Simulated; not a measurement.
# Se2Sn2, r2SCAN: a self-consistent calculation at fixed positions

Program: an electronic-structure code (development build), plane waves with its own PAW datasets. The cell is a crystal's, with a point defect. It was generated, and needn't be a real material.

## Input

Lengths are in Å, energies in eV and positions fractional. Keys for the starting density, mixing and convergence are left out.

```yaml
crystal:
  lattice:
    - [-2.891798, 5.616442, 2.802242]
    - [2.870062, -0.022023, 2.824553]
    - [2.851142, 2.789445, -0.003104]
  atoms:
    - { symbol: Se, position: [0.250418, 0.76122, 0.506397] }
    - { symbol: Sn, position: [0.753732, 0.246865, 0.487405] }
    - { symbol: Sn, position: [0.003142, 0.004329, 0.995465] }
    - { symbol: Se, position: [0.499412, 0.501118, 0.002201] }
kpoints:
  mp_grid: { grid: [3, 5, 6], shift: [0.5, 0.0, 0.5] }
magnetization:
  spin_polarized: false
scf:
  occupations: { method: cold, width: 0.1234 }
  lower_state_search: "off"
hamiltonian:
  pseudopotentials: { kind: paw }
  xc: r2scan
basis:
  ecutwfc: 500
```

## Result

- Free energy: -23033.4919 eV per cell, -5758.3730 eV per atom (its zero depends on the PAW datasets)
- Energy extrapolated to zero smearing: -23033.4909 eV per cell
- Valence electrons: 60
- k-points at the start of the run: 45
- Spin: not polarised

Electrons near each atom are the smooth valence density's integral over a sphere (radii in Å: Se 1.40, Sn 1.40). The spheres may overlap, only waves up to 11 Å⁻¹ are summed, and the values aren't ionic charges.

| Atom | Electrons |
|---|---|
| Se 1 | 14.98 |
| Sn 2 | 12.28 |
| Sn 3 | 12.29 |
| Se 4 | 14.97 |

Long-wave Fourier components of the smooth valence density, as its integral over the cell times exp(-iG·r), in electrons:

| h k l | d, Å | Re | Im |
|---|---|---|---|
| 1 0 0 | 6.541 | -2.15 | -2.68 |
| 0 1 1 | 3.435 | -4.92 | -2.46 |
| 0 1 0 | 3.415 | -1.75 | 2.56 |
| 1 0 1 | 3.385 | -1.76 | 2.95 |
| 1 -1 0 | 3.288 | 0.04 | -0.20 |
| 2 0 0 | 3.270 | 0.02 | 0.24 |
| 0 0 1 | 3.259 | 0.04 | -0.15 |
| 1 1 1 | 3.254 | 0.09 | 0.29 |
| 1 -1 -1 | 2.866 | 36.6 | 0.29 |
| 1 1 0 | 2.821 | 36.2 | -1.19 |
| 2 0 1 | 2.804 | 36.1 | -0.38 |
| 2 -1 0 | 2.617 | -3.91 | 2.56 |
| 1 0 -1 | 2.601 | -3.90 | 2.31 |
| 2 1 1 | 2.574 | -1.29 | 2.60 |

This state isn't known to be the ground state.
